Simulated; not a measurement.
# SrAs2Cu4, r2SCAN with spin-orbit coupling: a self-consistent calculation at fixed positions

Program: an electronic-structure code (development build), plane waves with its own PAW datasets. The cell matches entry 1521016 of the Crystallography Open Database, at 1.044 times its volume per atom.

## Input

Lengths are in Å, energies in eV and positions fractional. Keys for the starting density, mixing and convergence are left out.

```yaml
crystal:
  lattice:
    - [2.132153, 3.692993, 0.0]
    - [-2.132153, 3.692993, 0.0]
    - [0.0, -2.461995, 7.931357]
  atoms:
    - { symbol: Sr, position: [0.0, 0.0, 0.0] }
    - { symbol: As, position: [0.2474, 0.2474, 0.7422] }
    - { symbol: As, position: [0.7526, 0.7526, 0.2578] }
    - { symbol: Cu, position: [0.1434, 0.1434, 0.4302], spin: 1, spin_axis: [0.0, -0.29646, 0.95505] }
    - { symbol: Cu, position: [0.8566, 0.8566, 0.5698], spin: 1, spin_axis: [0.0, -0.29646, 0.95505] }
    - { symbol: Cu, position: [0.4385, 0.4385, 0.3155], spin: 1, spin_axis: [0.0, -0.29646, 0.95505] }
    - { symbol: Cu, position: [0.5615, 0.5615, 0.6845], spin: 1, spin_axis: [0.0, -0.29646, 0.95505] }
kpoints:
  mp_grid: { grid: [5, 5, 3], shift: [0.5, 0.5, 0.0] }
magnetization:
  noncollinear: true
  spin_orbit: true
scf:
  occupations: { method: cold, width: 0.1787 }
hamiltonian:
  pseudopotentials: { kind: paw_fr }
  xc: r2scan
basis:
  ecutwfc: 500
```

## Result

- Free energy: -39794.8599 eV per cell, -5684.9800 eV per atom (its zero depends on the PAW datasets)
- Energy extrapolated to zero smearing: -39794.8605 eV per cell
- Valence electrons: 116
- k-points at the start of the run: 24
- Spin: spinor wavefunctions, with every site's spin moment under 0.01 μB

Electrons near each atom are the smooth valence density's integral over a sphere (radii in Å: Sr 1.40, As 1.40, Cu 1.40). The spheres may overlap, only waves up to 11 Å⁻¹ are summed, and the values aren't ionic charges.

| Atom | Electrons |
|---|---|
| Sr 1 | 8.04 |
| As 2 | 14.24 |
| As 3 | 14.24 |
| Cu 4 | 18.58 |
| Cu 5 | 18.58 |
| Cu 6 | 18.64 |
| Cu 7 | 18.64 |

Long-wave Fourier components of the smooth valence density, as its integral over the cell times exp(-iG·r), in electrons:

| h k l | d, Å | Re | Im |
|---|---|---|---|
| 0 0 1 | 7.931 | -40.2 | 0.00 |
| 0 0 2 | 3.966 | -18.7 | 0.00 |
| 0 1 0 | 3.649 | -3.61 | 0.00 |
| 1 0 0 | 3.649 | -3.61 | 0.00 |
| 1 1 -1 | 3.649 | -3.61 | 0.00 |
| 0 1 -1 | 3.527 | -1.60 | 0.00 |
| 1 0 -1 | 3.527 | -1.60 | 0.00 |
| 1 1 0 | 3.527 | -1.59 | 0.00 |
| 0 1 1 | 3.138 | -0.31 | 0.00 |
| 1 0 1 | 3.138 | -0.31 | 0.00 |
| 1 1 -2 | 3.138 | -0.32 | 0.00 |
| 0 1 -2 | 2.917 | 10.3 | 0.00 |
| 1 0 -2 | 2.917 | 10.3 | 0.00 |
| 1 1 1 | 2.917 | 10.3 | 0.00 |

This state isn't known to be the ground state.
